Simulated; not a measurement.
# Se4Cm2, r2SCAN: a self-consistent calculation at fixed positions

Program: an electronic-structure code (development build), plane waves with its own PAW datasets. The cell is strained, with displaced atoms. It was generated, and needn't be a real material.

## Input

Lengths are in Å, energies in eV and positions fractional. Keys for the starting density, mixing and convergence are left out.

```yaml
crystal:
  lattice:
    - [4.022291, -0.011002, -0.001124]
    - [-0.011002, 4.153378, -0.019633]
    - [-0.002297, -0.040113, 8.389626]
  atoms:
    - { symbol: Se, position: [0.050035, 0.009025, 0.988628] }
    - { symbol: Se, position: [0.443573, 0.599467, 0.019962] }
    - { symbol: Se, position: [0.516678, 0.989441, 0.619813] }
    - { symbol: Se, position: [0.994509, 0.530028, 0.3632] }
    - { symbol: Cm, position: [0.50101, 0.959892, 0.219202] }
    - { symbol: Cm, position: [0.068439, 0.479559, 0.728656] }
kpoints:
  mp_grid: { grid: [5, 4, 2], shift: [0.0, 0.5, 0.0] }
magnetization:
  spin_polarized: false
scf:
  occupations: { method: fermi_dirac, width: 0.0936 }
  lower_state_search: standard
hamiltonian:
  pseudopotentials: { kind: paw }
  xc: r2scan
basis:
  ecutwfc: 500
```

## Result

- Free energy: -54307.0953 eV per cell, -9051.1825 eV per atom (its zero depends on the PAW datasets)
- Energy extrapolated to zero smearing: -54306.9977 eV per cell
- Valence electrons: 100
- k-points at the start of the run: 20
- Spin: not polarised

Electrons near each atom are the smooth valence density's integral over a sphere (radii in Å: Se 1.40, Cm 1.40). The spheres may overlap, only waves up to 11 Å⁻¹ are summed, and the values aren't ionic charges.

| Atom | Electrons |
|---|---|
| Se 1 | 15.27 |
| Se 2 | 15.58 |
| Se 3 | 15.08 |
| Se 4 | 15.02 |
| Cm 5 | 15.78 |
| Cm 6 | 15.42 |

Long-wave Fourier components of the smooth valence density, as its integral over the cell times exp(-iG·r), in electrons:

| h k l | d, Å | Re | Im |
|---|---|---|---|
| 0 0 1 | 8.389 | 10.0 | -1.79 |
| 0 0 2 | 4.195 | 0.35 | -9.62 |
| 0 1 0 | 4.153 | 2.40 | 11.7 |
| 1 0 0 | 4.022 | -0.92 | -11.6 |
| 0 1 -1 | 3.736 | -1.52 | 7.77 |
| 0 1 1 | 3.708 | 11.5 | 2.52 |
| 1 0 -1 | 3.628 | -6.47 | -14.6 |
| 1 0 1 | 3.626 | 1.51 | -2.39 |
| 0 1 -2 | 2.965 | 4.08 | 23.0 |
| 0 1 2 | 2.937 | 6.10 | -14.4 |
| 1 0 -2 | 2.904 | -0.81 | -29.6 |
| 1 0 2 | 2.902 | -2.21 | 23.4 |
| 1 -1 0 | 2.897 | -21.4 | 13.0 |
| 1 1 0 | 2.882 | -18.8 | -4.21 |

This state isn't known to be the ground state.
